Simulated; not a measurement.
# P3B3O12, PBE: a self-consistent calculation at fixed positions

Program: an electronic-structure code (development build), plane waves with its own PAW datasets. The cell is a slab in vacuum. It was generated, and needn't be a real material.

## Input

Lengths are in Å, energies in eV and positions fractional. Keys for the starting density, mixing and convergence are left out.

```yaml
crystal:
  lattice:
    - [4.635643, 0.0, 0.0]
    - [2.112758, -3.873412, 0.0]
    - [0.0, 0.0, 27.79269763]
  atoms:
    - { symbol: P, position: [0.816561, 0.839177, 0.36172404] }
    - { symbol: P, position: [0.382123, 0.594441, 0.49241751] }
    - { symbol: P, position: [0.020343, 0.264494, 0.62946029] }
    - { symbol: B, position: [0.187776, 0.20563, 0.33472242] }
    - { symbol: B, position: [0.755137, 0.88468, 0.46617678] }
    - { symbol: B, position: [0.295653, 0.645074, 0.59317105] }
    - { symbol: O, position: [0.777567, 0.060353, 0.41755024] }
    - { symbol: O, position: [0.463247, 0.693865, 0.5474036] }
    - { symbol: O, position: [0.972395, 0.446516, 0.67658898] }
    - { symbol: O, position: [0.9533, 0.083346, 0.32341102] }
    - { symbol: O, position: [0.515455, 0.782183, 0.45985411] }
    - { symbol: O, position: [0.150211, 0.477312, 0.58244294] }
    - { symbol: O, position: [0.494044, 0.922057, 0.34566568] }
    - { symbol: O, position: [0.060878, 0.585369, 0.48266065] }
    - { symbol: O, position: [0.686216, 0.319491, 0.60946436] }
    - { symbol: O, position: [0.095949, 0.498764, 0.36651402] }
    - { symbol: O, position: [0.682093, 0.210864, 0.49546239] }
    - { symbol: O, position: [0.294486, 0.89669, 0.62760864] }
kpoints:
  mp_grid: { grid: [5, 5, 1], shift: [0.0, 0.0, 0.0] }
magnetization:
  spin_polarized: false
scf:
  occupations: { method: fermi_dirac }
hamiltonian:
  pseudopotentials: { kind: paw }
  xc: pbe
basis:
  ecutwfc: 420
```

## Result

- Free energy: -9544.6746 eV per cell, -530.2597 eV per atom (its zero depends on the PAW datasets)
- Energy extrapolated to zero smearing: -9544.5691 eV per cell
- Valence electrons: 96
- k-points at the start of the run: 13
- Spin: not polarised

Electrons near each atom are the smooth valence density's integral over a sphere (radii in Å: P 1.39, B 1.15, O 0.95). The spheres may overlap, only waves up to 11 Å⁻¹ are summed, and the values aren't ionic charges.

| Atom | Electrons |
|---|---|
| P 1 | 8.78 |
| P 2 | 8.76 |
| P 3 | 8.87 |
| B 4 | 4.52 |
| B 5 | 4.71 |
| B 6 | 5.14 |
| O 7 | 5.72 |
| O 8 | 5.81 |
| O 9 | 5.75 |
| O 10 | 5.79 |
| O 11 | 6.08 |
| O 12 | 5.99 |
| O 13 | 6.15 |
| O 14 | 5.99 |
| O 15 | 5.84 |
| O 16 | 6.08 |
| O 17 | 5.92 |
| O 18 | 6.03 |

Long-wave Fourier components of the smooth valence density, as its integral over the cell times exp(-iG·r), in electrons:

| h k l | d, Å | Re | Im |
|---|---|---|---|
| 0 0 1 | 27.793 | -73.6 | -3.64 |
| 0 0 2 | 13.896 | 24.8 | 2.12 |
| 0 0 3 | 9.264 | 13.2 | 3.41 |
| 0 0 4 | 6.948 | -18.2 | -6.28 |
| 0 0 5 | 5.559 | -0.26 | 1.20 |
| 0 0 6 | 4.632 | 17.0 | 9.98 |
| 1 0 0 | 4.070 | 3.96 | 1.00 |
| 1 0 1 | 4.027 | 6.87 | -1.74 |
| 1 0 -1 | 4.027 | -4.01 | -0.94 |
| 0 0 7 | 3.970 | -17.1 | -19.6 |
| 1 0 2 | 3.906 | -20.8 | 3.87 |
| 1 0 -2 | 3.906 | -2.17 | 0.91 |
| 1 1 0 | 3.884 | 0.01 | -1.40 |
| 0 1 0 | 3.873 | -3.41 | 2.92 |

This state isn't known to be the ground state.
